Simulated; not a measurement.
# Mo5B10, PBEsol: a self-consistent calculation at fixed positions

Program: an electronic-structure code (development build), plane waves with its own PAW datasets. The cell is a slab in vacuum. It was generated, and needn't be a real material.

## Input

Lengths are in Å, energies in eV and positions fractional. Keys for the starting density, mixing and convergence are left out.

```yaml
crystal:
  lattice:
    - [3.043658, 0.0, 0.0]
    - [0.15754, 3.103914, 0.0]
    - [0.0, 0.0, 29.18496291]
  atoms:
    - { symbol: Mo, position: [0.919186, 0.007409, 0.29124587] }
    - { symbol: Mo, position: [0.429989, 0.964437, 0.37888361] }
    - { symbol: Mo, position: [0.990336, 0.931657, 0.47074446] }
    - { symbol: Mo, position: [0.54185, 0.911675, 0.56179576] }
    - { symbol: Mo, position: [0.079222, 0.885654, 0.65177346] }
    - { symbol: B, position: [0.969063, 0.49614, 0.35032552] }
    - { symbol: B, position: [0.481828, 0.440075, 0.44437058] }
    - { symbol: B, position: [0.041495, 0.42064, 0.53011818] }
    - { symbol: B, position: [0.563289, 0.373988, 0.62147402] }
    - { symbol: B, position: [0.104745, 0.344102, 0.70875413] }
    - { symbol: B, position: [0.410089, 0.477471, 0.31977742] }
    - { symbol: B, position: [0.975783, 0.455401, 0.41082522] }
    - { symbol: B, position: [0.518948, 0.402715, 0.50302694] }
    - { symbol: B, position: [0.028802, 0.387313, 0.59392038] }
    - { symbol: B, position: [0.607587, 0.340816, 0.68280214] }
kpoints:
  mp_grid: { grid: [6, 6, 1], shift: [0.0, 0.0, 0.0] }
magnetization:
  spin_polarized: false
scf:
  occupations: { method: fermi_dirac }
  lower_state_search: "off"
hamiltonian:
  pseudopotentials: { kind: paw }
  xc: pbesol
efield:
  axis: 3
  dipole_correction: true
basis:
  ecutwfc: 420
```

## Result

- Free energy: -26013.9342 eV per cell, -1734.2623 eV per atom (its zero depends on the PAW datasets)
- Energy extrapolated to zero smearing: -26013.8187 eV per cell
- Valence electrons: 100
- k-points at the start of the run: 20
- Spin: not polarised

Electrons near each atom are the smooth valence density's integral over a sphere (radii in Å: Mo 1.40, B 1.15). The spheres may overlap, only waves up to 11 Å⁻¹ are summed, and the values aren't ionic charges.

| Atom | Electrons |
|---|---|
| Mo 1 | 12.76 |
| Mo 2 | 13.24 |
| Mo 3 | 13.32 |
| Mo 4 | 13.26 |
| Mo 5 | 13.28 |
| B 6 | 3.65 |
| B 7 | 3.53 |
| B 8 | 3.58 |
| B 9 | 3.65 |
| B 10 | 2.95 |
| B 11 | 3.43 |
| B 12 | 3.50 |
| B 13 | 3.70 |
| B 14 | 3.60 |
| B 15 | 3.45 |

Long-wave Fourier components of the smooth valence density, as the integral over the cell of the density times exp(-iG·r), in electrons:

| h k l | d, Å | Re | Im |
|---|---|---|---|
| 0 0 1 | 29.185 | -69.0 | -6.74 |
| 0 0 2 | 14.592 | 9.84 | 1.96 |
| 0 0 3 | 9.728 | 20.1 | 6.53 |
| 0 0 4 | 7.296 | -9.06 | -4.58 |
| 0 0 5 | 5.837 | -8.87 | -4.82 |
| 0 0 6 | 4.864 | 8.06 | 6.33 |
| 0 0 7 | 4.169 | 2.01 | 2.88 |
| 0 0 8 | 3.648 | -3.97 | -7.58 |
| 0 0 9 | 3.243 | 0.39 | -3.22 |
| 0 1 0 | 3.104 | 23.9 | 7.07 |
| 0 1 1 | 3.087 | -17.4 | -12.6 |
| 0 1 -1 | 3.087 | -14.6 | -0.45 |
| 1 0 0 | 3.040 | 6.90 | -1.08 |
| 0 1 2 | 3.036 | 3.56 | 6.91 |

This state isn't known to be the ground state.
